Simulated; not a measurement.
# Li2Er2O4, r2SCAN: a self-consistent calculation at fixed positions

Program: an electronic-structure code (development build), plane waves with its own PAW datasets. The cell matches entry 4002498 of the Crystallography Open Database, at 1.014 times its volume per atom.

## Input

Lengths are in Å, energies in eV and positions fractional. Keys for the starting density, mixing and convergence are left out.

```yaml
crystal:
  lattice:
    - [0.0, 4.44954, 0.0]
    - [4.44954, 0.0, 0.0]
    - [2.22477, 2.22477, -5.134085]
  atoms:
    - { symbol: Li, position: [0.5, 0.5, 0.0] }
    - { symbol: Li, position: [0.25, 0.75, 0.5] }
    - { symbol: Er, position: [0.0, 0.0, 0.0] }
    - { symbol: Er, position: [0.75, 0.25, 0.5] }
    - { symbol: O, position: [0.2234, 0.2234, 0.5532] }
    - { symbol: O, position: [0.9734, 0.4734, 0.0532] }
    - { symbol: O, position: [0.5266, 0.0266, 0.9468] }
    - { symbol: O, position: [0.7766, 0.7766, 0.4468] }
kpoints:
  mp_grid: { grid: [5, 5, 4], shift: [0.5, 0.5, 0.5] }
magnetization:
  spin_polarized: false
scf:
  occupations: { method: gaussian, width: 0.0294 }
hamiltonian:
  pseudopotentials: { kind: paw }
  xc: r2scan
basis:
  ecutwfc: 500
```

## Result

- Free energy: -26890.1293 eV per cell, -3361.2662 eV per atom (its zero depends on the PAW datasets)
- Energy extrapolated to zero smearing: -26890.1223 eV per cell
- Valence electrons: 74
- k-points at the start of the run: 50 (the crystal's symmetry wasn't imposed)
- Spin: not polarised

Electrons near each atom are the smooth valence density's integral over a sphere (radii in Å: Li 1.40, Er 1.40, O 0.95). The spheres may overlap, only waves up to 11 Å⁻¹ are summed, and the values aren't ionic charges.

| Atom | Electrons |
|---|---|
| Li 1 | 2.74 |
| Li 2 | 2.74 |
| Er 3 | 20.16 |
| Er 4 | 20.16 |
| O 5 | 5.71 |
| O 6 | 5.71 |
| O 7 | 5.71 |
| O 8 | 5.71 |

Long-wave Fourier components of the smooth valence density, as its integral over the cell times exp(-iG·r), in electrons:

| h k l | d, Å | Re | Im |
|---|---|---|---|
| 0 1 0 | 4.083 | 16.7 | -16.7 |
| 0 1 1 | 4.083 | 16.7 | 16.7 |
| 1 0 0 | 4.083 | 16.7 | 16.7 |
| 1 0 1 | 4.083 | 16.7 | -16.7 |
| 1 1 1 | 3.146 | 0.02 | 0.00 |
| 1 -1 0 | 3.146 | -0.02 | 0.00 |
| 0 1 2 | 2.713 | 7.64 | -7.64 |
| 0 1 -1 | 2.713 | 7.64 | 7.64 |
| 1 0 2 | 2.713 | 7.64 | 7.64 |
| 1 0 -1 | 2.713 | 7.64 | -7.64 |
| 1 1 0 | 2.683 | 14.4 | 0.00 |
| 1 1 2 | 2.683 | 14.4 | 0.00 |
| 1 -1 1 | 2.683 | 14.4 | 0.00 |
| 1 -1 -1 | 2.683 | 14.4 | 0.00 |

This state isn't known to be the ground state.
